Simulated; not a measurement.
# Fe4Cd4Se4, PBE: a self-consistent calculation at fixed positions

Program: an electronic-structure code (development build), plane waves with its own PAW datasets. The cell is a known structure type with other elements put in, then strained and with its atoms displaced. It was generated, and needn't be a real material.

## Input

Lengths are in Å, energies in eV and positions fractional. Keys for the starting density, mixing and convergence are left out.

```yaml
crystal:
  lattice:
    - [6.092359, 0.119048, -0.121083]
    - [0.117268, 6.071299, 0.100458]
    - [2.182885, 0.139316, 5.531635]
  atoms:
    - { symbol: Fe, position: [0.697065, 0.030813, 0.303962] }
    - { symbol: Fe, position: [0.289945, 0.51948, 0.221882] }
    - { symbol: Fe, position: [0.297952, 0.003228, 0.70889] }
    - { symbol: Fe, position: [0.708992, 0.499017, 0.78653] }
    - { symbol: Cd, position: [0.151111, 0.105299, 0.130585] }
    - { symbol: Cd, position: [0.865751, 0.627244, 0.345554] }
    - { symbol: Cd, position: [0.832707, 0.876613, 0.870475] }
    - { symbol: Cd, position: [0.159613, 0.356778, 0.641501] }
    - { symbol: Se, position: [0.625272, 0.154708, 0.688396] }
    - { symbol: Se, position: [0.360292, 0.659253, 0.808699] }
    - { symbol: Se, position: [0.332385, 0.869147, 0.358125] }
    - { symbol: Se, position: [0.645306, 0.406737, 0.170452] }
kpoints:
  mp_grid: { grid: [3, 3, 3], shift: [0.0, 0.5, 0.0] }
magnetization:
  spin_polarized: false
scf:
  occupations: { method: gaussian, width: 0.0127 }
  lower_state_search: "off"
hamiltonian:
  pseudopotentials: { kind: paw }
  xc: pbe
basis:
  ecutwfc: 420
```

## Result

- Free energy: -72810.7790 eV per cell, -6067.5649 eV per atom (its zero depends on the PAW datasets)
- Energy extrapolated to zero smearing: -72810.7780 eV per cell
- Valence electrons: 208
- k-points at the start of the run: 14
- Spin: not polarised

Electrons near each atom are the smooth valence density's integral over a sphere (radii in Å: Fe 1.40, Cd 1.40, Se 1.40). The spheres may overlap, only waves up to 11 Å⁻¹ are summed, and the values aren't ionic charges.

| Atom | Electrons |
|---|---|
| Fe 1 | 15.86 |
| Fe 2 | 16.07 |
| Fe 3 | 16.56 |
| Fe 4 | 16.15 |
| Cd 5 | 18.95 |
| Cd 6 | 18.97 |
| Cd 7 | 18.89 |
| Cd 8 | 18.96 |
| Se 9 | 15.41 |
| Se 10 | 15.32 |
| Se 11 | 15.38 |
| Se 12 | 15.47 |

Long-wave Fourier components of the smooth valence density, as its integral over the cell times exp(-iG·r), in electrons:

| h k l | d, Å | Re | Im |
|---|---|---|---|
| 0 1 0 | 6.065 | 1.29 | 1.73 |
| 1 0 0 | 5.710 | -10.6 | -2.87 |
| 0 0 1 | 5.571 | -1.95 | 2.14 |
| 1 0 1 | 4.937 | 3.03 | -0.09 |
| 1 1 0 | 4.208 | -3.17 | -4.85 |
| 0 1 1 | 4.176 | 4.33 | 6.18 |
| 1 -1 0 | 4.109 | 3.64 | -7.82 |
| 0 1 -1 | 4.034 | -4.09 | -1.77 |
| 1 1 1 | 3.929 | 27.0 | -7.24 |
| 1 -1 1 | 3.736 | 26.6 | 0.17 |
| 1 0 -1 | 3.435 | 1.37 | 13.0 |
| 0 2 0 | 3.033 | 40.0 | -6.59 |
| 2 0 1 | 2.999 | -1.44 | -3.76 |
| 1 -1 -1 | 2.998 | 31.4 | -1.56 |

This state isn't known to be the ground state.
